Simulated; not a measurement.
# Ba4In4Zn2, r2SCAN: a self-consistent calculation at fixed positions

Program: an electronic-structure code (development build), plane waves with its own PAW datasets. The cell is a known structure type with other elements put in, at an estimated volume. It was generated, and needn't be a real material.

## Input

Lengths are in Å, energies in eV and positions fractional. Keys for the starting density, mixing and convergence are left out.

```yaml
crystal:
  lattice:
    - [0.0, 0.0, 6.812677]
    - [6.917221, -3.519986, 3.406338]
    - [6.917221, 3.519986, -3.406338]
  atoms:
    - { symbol: Ba, position: [0.29777, 0.06494, 0.66048] }
    - { symbol: Ba, position: [0.70223, 0.93506, 0.33952] }
    - { symbol: Ba, position: [0.20223, 0.66048, 0.06494] }
    - { symbol: Ba, position: [0.79777, 0.33952, 0.93506] }
    - { symbol: In, position: [0.29336, 0.81765, 0.40437] }
    - { symbol: In, position: [0.70664, 0.18235, 0.59563] }
    - { symbol: In, position: [0.20664, 0.40437, 0.81765] }
    - { symbol: In, position: [0.79336, 0.59563, 0.18235] }
    - { symbol: Zn, position: [0.25, 0.5, 0.5] }
    - { symbol: Zn, position: [0.75, 0.5, 0.5] }
kpoints:
  mp_grid: { grid: [4, 3, 3], shift: [0.5, 0.0, 0.0] }
magnetization:
  spin_polarized: false
scf:
  occupations: { method: cold, width: 0.1535 }
  lower_state_search: "off"
hamiltonian:
  pseudopotentials: { kind: paw }
  xc: r2scan
basis:
  ecutwfc: 500
```

## Result

- Free energy: -52959.5312 eV per cell, -5295.9531 eV per atom (its zero depends on the PAW datasets)
- Energy extrapolated to zero smearing: -52959.5374 eV per cell
- Valence electrons: 116
- k-points at the start of the run: 12
- Spin: not polarised

Electrons near each atom are the smooth valence density's integral over a sphere (radii in Å: Ba 1.40, In 1.40, Zn 1.40). The spheres may overlap, only waves up to 11 Å⁻¹ are summed, and the values aren't ionic charges.

| Atom | Electrons |
|---|---|
| Ba 1 | 7.39 |
| Ba 2 | 7.39 |
| Ba 3 | 7.39 |
| Ba 4 | 7.39 |
| In 5 | 11.55 |
| In 6 | 11.55 |
| In 7 | 11.55 |
| In 8 | 11.55 |
| Zn 9 | 11.34 |
| Zn 10 | 11.34 |

Long-wave Fourier components of the smooth valence density, as its integral over the cell times exp(-iG·r), in electrons:

| h k l | d, Å | Re | Im |
|---|---|---|---|
| 0 1 1 | 6.917 | 25.6 | 0.00 |
| 0 0 1 | 6.274 | -25.5 | 0.00 |
| 0 1 0 | 6.274 | -25.5 | 0.00 |
| 1 0 -2 | 3.996 | -16.1 | 0.00 |
| 1 1 1 | 3.996 | -16.1 | 0.00 |
| 1 2 0 | 3.996 | 16.1 | 0.00 |
| 1 -1 -1 | 3.996 | 16.1 | 0.00 |
| 0 1 2 | 3.858 | -19.1 | 0.00 |
| 0 2 1 | 3.858 | -19.1 | 0.00 |
| 0 1 -1 | 3.520 | -25.8 | 0.00 |
| 0 2 2 | 3.459 | -30.1 | 0.00 |
| 2 1 -1 | 3.406 | 32.1 | 0.00 |
| 0 0 2 | 3.137 | 14.4 | 0.00 |
| 0 2 0 | 3.137 | 14.4 | 0.00 |

This state isn't known to be the ground state.
